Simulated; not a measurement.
# LiBiF6, Hartree-Fock: a self-consistent calculation at fixed positions

Program: an electronic-structure code (development build), plane waves with its own PAW datasets. The cell is a known structure type with other elements put in, at an estimated volume. It was generated, and needn't be a real material.

## Input

Lengths are in Å, energies in eV and positions fractional. Keys for the starting density, mixing and convergence are left out.

```yaml
crystal:
  lattice:
    - [2.671942, 4.62794, 0.0]
    - [-2.671942, 4.62794, 0.0]
    - [-2.671942, 1.542643, 4.79542]
  atoms:
    - { symbol: Li, position: [0.5, 0.0, 0.5] }
    - { symbol: Bi, position: [0.0, 0.0, 0.0] }
    - { symbol: F, position: [0.238, 0.1248, 0.7609] }
    - { symbol: F, position: [0.6372, 0.4771, 0.7609] }
    - { symbol: F, position: [0.8857, 0.8763, 0.7609] }
    - { symbol: F, position: [0.762, 0.8752, 0.2391] }
    - { symbol: F, position: [0.3628, 0.5229, 0.2391] }
    - { symbol: F, position: [0.1143, 0.1237, 0.2391] }
kpoints:
  mp_grid: { grid: [3, 3, 2], shift: [0, 0, 0] }
magnetization:
  spin_polarized: false
scf:
  occupations: { method: fermi_dirac }
hamiltonian:
  pseudopotentials: { kind: paw }
  xc: hf
basis:
  ecutwfc: 420
```

## Result

The hybrid ran on the mesh above. Its free energy and density were then corrected to a 4×5×4 mesh, by adding the change that a PBE run showed between the two meshes.

- Free energy: -17261.7826 eV per cell, -2157.7228 eV per atom (its zero depends on the PAW datasets)
- Valence electrons: 60
- k-points at the start of the run: 10
- Spin: not polarised

Electrons near each atom are the smooth valence density's integral over a sphere (radii in Å: Li 1.40, Bi 1.40, F 0.96). The spheres may overlap, only waves up to 11 Å⁻¹ are summed, and the values aren't ionic charges.

| Atom | Electrons |
|---|---|
| Li 1 | 2.71 |
| Bi 2 | 13.13 |
| F 3 | 6.83 |
| F 4 | 6.83 |
| F 5 | 6.83 |
| F 6 | 6.83 |
| F 7 | 6.83 |
| F 8 | 6.83 |

Long-wave Fourier components of the smooth valence density, as its integral over the cell times exp(-iG·r), in electrons:

| h k l | d, Å | Re | Im |
|---|---|---|---|
| 0 0 1 | 4.795 | 11.1 | 0.00 |
| 1 1 0 | 4.406 | 10.3 | 0.00 |
| 0 1 1 | 4.406 | 10.3 | 0.00 |
| 1 0 0 | 4.406 | 10.3 | 0.00 |
| 1 1 1 | 3.892 | 16.7 | 0.00 |
| 0 1 0 | 3.892 | 16.7 | 0.00 |
| 1 0 -1 | 3.892 | 16.7 | 0.00 |
| 1 1 -1 | 2.840 | 4.58 | 0.00 |
| 0 1 2 | 2.840 | 4.58 | 0.00 |
| 1 0 1 | 2.840 | 4.58 | 0.00 |
| 1 2 1 | 2.672 | -5.93 | 0.00 |
| 2 1 0 | 2.672 | -5.93 | 0.00 |
| 1 -1 -1 | 2.672 | -5.93 | 0.00 |
| 0 1 -1 | 2.443 | 3.31 | 0.00 |

This state isn't known to be the ground state.
